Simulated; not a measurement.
# N2Br2H7, LDA: a self-consistent calculation at fixed positions

Program: an electronic-structure code (development build), plane waves with its own PAW datasets. The cell is a crystal's, with a point defect. It was generated, and needn't be a real material.

## Input

Lengths are in Å, energies in eV and positions fractional. Keys for the starting density, mixing and convergence are left out.

```yaml
crystal:
  lattice:
    - [6.065856, -0.000789, -0.184974]
    - [-0.000789, 5.753884, -0.039914]
    - [-0.131317, -0.028336, 4.205921]
  atoms:
    - { symbol: "N", position: [0.994139, 0.999045, 0.98867] }
    - { symbol: "N", position: [0.492002, 0.499618, 0.99313] }
    - { symbol: Br, position: [0.997, 0.504602, 0.461509] }
    - { symbol: Br, position: [0.499962, 0.00412, 0.535994] }
    - { symbol: H, position: [0.004584, 0.146766, 0.148783] }
    - { symbol: H, position: [0.357028, 0.491864, 0.152612] }
    - { symbol: H, position: [0.994596, 0.851152, 0.155934] }
    - { symbol: H, position: [0.647754, 0.501649, 0.157608] }
    - { symbol: H, position: [0.506842, 0.348954, 0.862967] }
    - { symbol: H, position: [0.850705, 0.004628, 0.847822] }
    - { symbol: H, position: [0.143828, 0.99618, 0.840394] }
kpoints:
  mp_grid: { grid: [3, 3, 4], shift: [0.5, 0.0, 0.0] }
magnetization:
  spin_polarized: false
scf:
  occupations: { method: cold, width: 0.0219 }
  lower_state_search: "off"
hamiltonian:
  pseudopotentials: { kind: paw }
  xc: lda
basis:
  ecutwfc: 420
```

## Result

- Free energy: -6247.7369 eV per cell, -567.9761 eV per atom (its zero depends on the PAW datasets)
- Energy extrapolated to zero smearing: -6247.7367 eV per cell
- Valence electrons: 31
- k-points at the start of the run: 19
- Spin: not polarised

Electrons near each atom are the smooth valence density's integral over a sphere (radii in Å: N 1.02, Br 1.40, H 0.66). The spheres may overlap, only waves up to 11 Å⁻¹ are summed, and the values aren't ionic charges.

| Atom | Electrons |
|---|---|
| N 1 | 5.44 |
| N 2 | 5.15 |
| Br 3 | 5.97 |
| Br 4 | 5.90 |
| H 5 | 0.83 |
| H 6 | 0.81 |
| H 7 | 0.77 |
| H 8 | 0.75 |
| H 9 | 0.93 |
| H 10 | 0.92 |
| H 11 | 0.73 |

Long-wave Fourier components of the smooth valence density, as its integral over the cell times exp(-iG·r), in electrons:

| h k l | d, Å | Re | Im |
|---|---|---|---|
| 1 0 0 | 6.057 | 0.67 | 0.12 |
| 0 1 0 | 5.753 | 0.32 | -0.60 |
| 0 0 1 | 4.200 | 2.30 | -0.17 |
| 1 -1 0 | 4.173 | 2.16 | -0.56 |
| 1 1 0 | 4.170 | 2.13 | 1.09 |
| 1 0 -1 | 3.555 | 0.21 | 1.78 |
| 0 1 -1 | 3.414 | -0.22 | -3.14 |
| 0 1 1 | 3.370 | 0.53 | 2.45 |
| 1 0 1 | 3.356 | 0.23 | -1.79 |
| 1 1 -1 | 3.040 | 14.2 | 0.29 |
| 2 0 0 | 3.029 | 13.7 | 0.68 |
| 1 -1 -1 | 3.010 | 13.5 | 0.14 |
| 1 -1 1 | 2.913 | 13.4 | 0.30 |
| 1 1 1 | 2.884 | 12.6 | 0.73 |

This state isn't known to be the ground state.
